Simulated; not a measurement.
# Ti2O4, RPBE +U: a self-consistent calculation at fixed positions

Program: an electronic-structure code (development build), plane waves with its own PAW datasets. The cell is strained, with displaced atoms. It was generated, and needn't be a real material.

## Input

Lengths are in Å, energies in eV and positions fractional. Keys for the starting density, mixing and convergence are left out.

```yaml
crystal:
  lattice:
    - [-1.82776518, 1.82020015, 4.60287721]
    - [1.80478049, -1.84617949, 4.60406751]
    - [1.85400517, 1.87241948, -4.61320338]
  atoms:
    - { symbol: Ti, position: [0.99509757, 0.00501881, 0.99414429], spin: 1.0 }
    - { symbol: Ti, position: [0.75133117, 0.2622765, 0.50645644], spin: 1.0 }
    - { symbol: O, position: [0.17662185, 0.17983717, 0.99734247] }
    - { symbol: O, position: [0.92646755, 0.42438584, 0.50053418] }
    - { symbol: O, position: [0.57541619, 0.07880006, 0.50426885] }
    - { symbol: O, position: [0.83264578, 0.8301887, 0.01090968] }
kpoints:
  mp_grid: { grid: [5, 5, 7], shift: [0.5, 0.5, 0.0] }
magnetization:
  spin_polarized: true
scf:
  occupations: { method: fermi_dirac }
hamiltonian:
  pseudopotentials: { kind: paw }
  xc: rpbe
  hubbard:
    projectors: atomic
    sites: [{ species: Ti, l: d, u: 5.23, j: 0.63 }]
basis:
  ecutwfc: 420
```

## Result

- Free energy: -7274.2048 eV per cell, -1212.3675 eV per atom (its zero depends on the PAW datasets)
- Energy extrapolated to zero smearing: -7274.2048 eV per cell
- Valence electrons: 48
- k-points at the start of the run: 88
- Spin: collinear, with every site's spin moment under 0.01 μB

Electrons near each atom are the smooth valence density's integral over a sphere (radii in Å: Ti 1.40, O 0.95). The spheres may overlap, only waves up to 11 Å⁻¹ are summed, and the values aren't ionic charges.

| Atom | Electrons |
|---|---|
| Ti 1 | 13.81 |
| Ti 2 | 14.00 |
| O 3 | 6.05 |
| O 4 | 6.11 |
| O 5 | 6.03 |
| O 6 | 6.06 |

Long-wave Fourier components of the smooth valence density, as its integral over the cell times exp(-iG·r), in electrons:

| h k l | d, Å | Re | Im |
|---|---|---|---|
| 1 1 -1 | 4.603 | -0.19 | 0.28 |
| 0 1 -1 | 3.434 | 12.2 | 11.8 |
| 1 0 0 | 3.420 | 12.6 | 12.4 |
| 1 0 -1 | 3.406 | 12.4 | -12.2 |
| 0 1 0 | 3.394 | 11.6 | -12.7 |
| 0 0 1 | 2.618 | -0.01 | 0.41 |
| 1 -1 0 | 2.580 | 0.00 | -0.07 |
| 1 2 -2 | 2.367 | -2.13 | 1.39 |
| 2 1 -2 | 2.357 | -1.48 | -1.63 |
| 2 1 -1 | 2.354 | -1.92 | 2.11 |
| 1 2 -1 | 2.345 | -1.03 | -1.64 |
| 2 2 -2 | 2.302 | 6.96 | -0.78 |
| 1 1 -2 | 2.283 | 2.26 | -0.47 |
| 1 1 0 | 2.268 | 2.87 | -0.17 |

This state isn't known to be the ground state.
